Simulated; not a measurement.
# Si2Al2Ho3LuAs2, r2SCAN: a self-consistent calculation at fixed positions

Program: an electronic-structure code (development build), plane waves with its own PAW datasets. The cell is a stack of two films. It was generated, and needn't be a real material.

## Input

Lengths are in Å, energies in eV and positions fractional. Keys for the starting density, mixing and convergence are left out.

```yaml
crystal:
  lattice:
    - [4.274846, 0.047116, 0.002582]
    - [0.044897, 4.105552, 0.005809]
    - [0.008161, 0.019271, 13.668507]
  atoms:
    - { symbol: Si, position: [0.572745, 0.337368, 0.155518] }
    - { symbol: Si, position: [0.589759, 0.333787, 0.526729] }
    - { symbol: Al, position: [0.551233, 0.837652, 0.247] }
    - { symbol: Al, position: [0.605908, 0.817523, 0.437631] }
    - { symbol: Ho, position: [0.084038, 0.334106, 0.341759] }
    - { symbol: Ho, position: [0.065969, 0.818832, 0.589816] }
    - { symbol: Ho, position: [0.083341, 0.826695, 0.088275] }
    - { symbol: Lu, position: [0.864548, 0.503489, 0.851038] }
    - { symbol: As, position: [0.369977, 0.003043, 0.773223] }
    - { symbol: As, position: [0.382005, 0.010703, 0.937511] }
kpoints:
  mp_grid: { grid: [4, 5, 2], shift: [0.5, 0.0, 0.5] }
magnetization:
  spin_polarized: false
scf:
  occupations: { method: fermi_dirac }
  lower_state_search: standard
hamiltonian:
  pseudopotentials: { kind: paw }
  xc: r2scan
basis:
  ecutwfc: 500
```

## Result

- Free energy: -60821.0043 eV per cell, -6082.1004 eV per atom (its zero depends on the PAW datasets)
- Energy extrapolated to zero smearing: -60820.4021 eV per cell
- Valence electrons: 132
- k-points at the start of the run: 20
- Spin: not polarised

Electrons near each atom are the smooth valence density's integral over a sphere (radii in Å: Si 1.40, Al 1.40, Ho 1.40, Lu 1.40, As 1.40). The spheres may overlap, only waves up to 11 Å⁻¹ are summed, and the values aren't ionic charges.

| Atom | Electrons |
|---|---|
| Si 1 | 3.38 |
| Si 2 | 3.42 |
| Al 3 | 2.32 |
| Al 4 | 2.37 |
| Ho 5 | 18.83 |
| Ho 6 | 18.88 |
| Ho 7 | 18.98 |
| Lu 8 | 22.66 |
| As 9 | 14.25 |
| As 10 | 14.35 |

Long-wave Fourier components of the smooth valence density, as its integral over the cell times exp(-iG·r), in electrons:

| h k l | d, Å | Re | Im |
|---|---|---|---|
| 0 0 1 | 13.668 | 15.0 | 16.4 |
| 0 0 2 | 6.834 | -0.17 | 16.1 |
| 0 0 3 | 4.556 | -7.96 | 4.97 |
| 1 0 0 | 4.274 | 33.1 | -21.6 |
| 0 1 0 | 4.105 | 9.18 | 13.1 |
| 1 0 1 | 4.081 | -14.8 | -7.48 |
| 1 0 -1 | 4.078 | -1.57 | 11.1 |
| 0 1 1 | 3.934 | -5.27 | 13.1 |
| 0 1 -1 | 3.928 | 17.1 | -0.14 |
| 1 0 2 | 3.626 | -6.57 | -11.0 |
| 1 0 -2 | 3.622 | 14.4 | 3.23 |
| 0 1 2 | 3.523 | 44.5 | -8.62 |
| 0 1 -2 | 3.514 | -22.8 | 39.5 |
| 0 0 4 | 3.417 | -32.8 | -38.3 |

This state isn't known to be the ground state.
